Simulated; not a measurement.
# Ho4I3Cl4, a composed functional: a self-consistent calculation at fixed positions

Program: an electronic-structure code (development build), plane waves with its own PAW datasets. The cell is a crystal's, with a point defect. It was generated, and needn't be a real material.

## Input

Lengths are in Å, energies in eV and positions fractional. Keys for the starting density, mixing and convergence are left out.

```yaml
crystal:
  lattice:
    - [7.962325, 0.123258, -0.04451]
    - [0.069789, 4.437791, 0.015173]
    - [-0.052094, 0.031365, 9.431503]
  atoms:
    - { symbol: Ho, position: [0.770636, 0.752552, 0.357841] }
    - { symbol: Ho, position: [0.782787, 0.315178, 0.888851] }
    - { symbol: Ho, position: [0.218464, 0.763877, 0.142547] }
    - { symbol: Ho, position: [0.270321, 0.264265, 0.605127] }
    - { symbol: I, position: [0.056529, 0.279152, 0.359845] }
    - { symbol: I, position: [0.502482, 0.26429, 0.181483] }
    - { symbol: I, position: [0.973244, 0.743161, 0.694492] }
    - { symbol: Cl, position: [0.616367, 0.246507, 0.536318] }
    - { symbol: Cl, position: [0.871788, 0.73309, 0.027258] }
    - { symbol: Cl, position: [0.103876, 0.265708, 0.950406] }
    - { symbol: Cl, position: [0.345206, 0.735365, 0.428532] }
kpoints:
  mp_grid: { grid: [3, 4, 2], shift: [0.0, 0.0, 0.5] }
magnetization:
  spin_polarized: false
scf:
  occupations: { method: fermi_dirac }
  lower_state_search: "off"
hamiltonian:
  pseudopotentials: { kind: paw }
  xc:
    exchange: { pbe: { weight: 1.0, kappa: 0.872, mu: 0.2046 } }
    correlation: pbesol
total_charge: 2
basis:
  ecutwfc: 420
```

## Result

- Free energy: -72138.3346 eV per cell, -6558.0304 eV per atom (its zero depends on the PAW datasets)
- Energy extrapolated to zero smearing: -72136.8455 eV per cell
- Valence electrons: 161
- k-points at the start of the run: 12
- Spin: not polarised

Electrons near each atom are the smooth valence density's integral over a sphere (radii in Å: Ho 1.40, I 1.40, Cl 1.28). The spheres may overlap, only waves up to 11 Å⁻¹ are summed, and the values aren't ionic charges.

| Atom | Electrons |
|---|---|
| Ho 1 | 18.72 |
| Ho 2 | 18.92 |
| Ho 3 | 18.77 |
| Ho 4 | 18.82 |
| I 5 | 15.19 |
| I 6 | 15.10 |
| I 7 | 15.12 |
| Cl 8 | 6.18 |
| Cl 9 | 6.32 |
| Cl 10 | 6.25 |
| Cl 11 | 6.25 |

Long-wave Fourier components of the smooth valence density, as its integral over the cell times exp(-iG·r), in electrons:

| h k l | d, Å | Re | Im |
|---|---|---|---|
| 0 0 1 | 9.431 | -9.15 | -18.3 |
| 1 0 0 | 7.959 | 23.5 | -2.88 |
| 1 0 -1 | 6.117 | 9.19 | -4.85 |
| 1 0 1 | 6.049 | -6.01 | 23.4 |
| 0 0 2 | 4.715 | -4.08 | -2.40 |
| 0 1 0 | 4.436 | -12.0 | -11.6 |
| 1 0 -2 | 4.077 | 44.8 | -18.8 |
| 1 0 2 | 4.037 | -51.5 | 17.2 |
| 0 1 1 | 4.025 | 14.3 | -3.70 |
| 0 1 -1 | 4.003 | -19.4 | 3.88 |
| 2 0 0 | 3.979 | -26.4 | 3.74 |
| 1 1 0 | 3.927 | -9.86 | 12.8 |
| 1 -1 0 | 3.824 | 3.94 | -22.1 |
| 2 0 -1 | 3.681 | 11.6 | 1.35 |

This state isn't known to be the ground state.
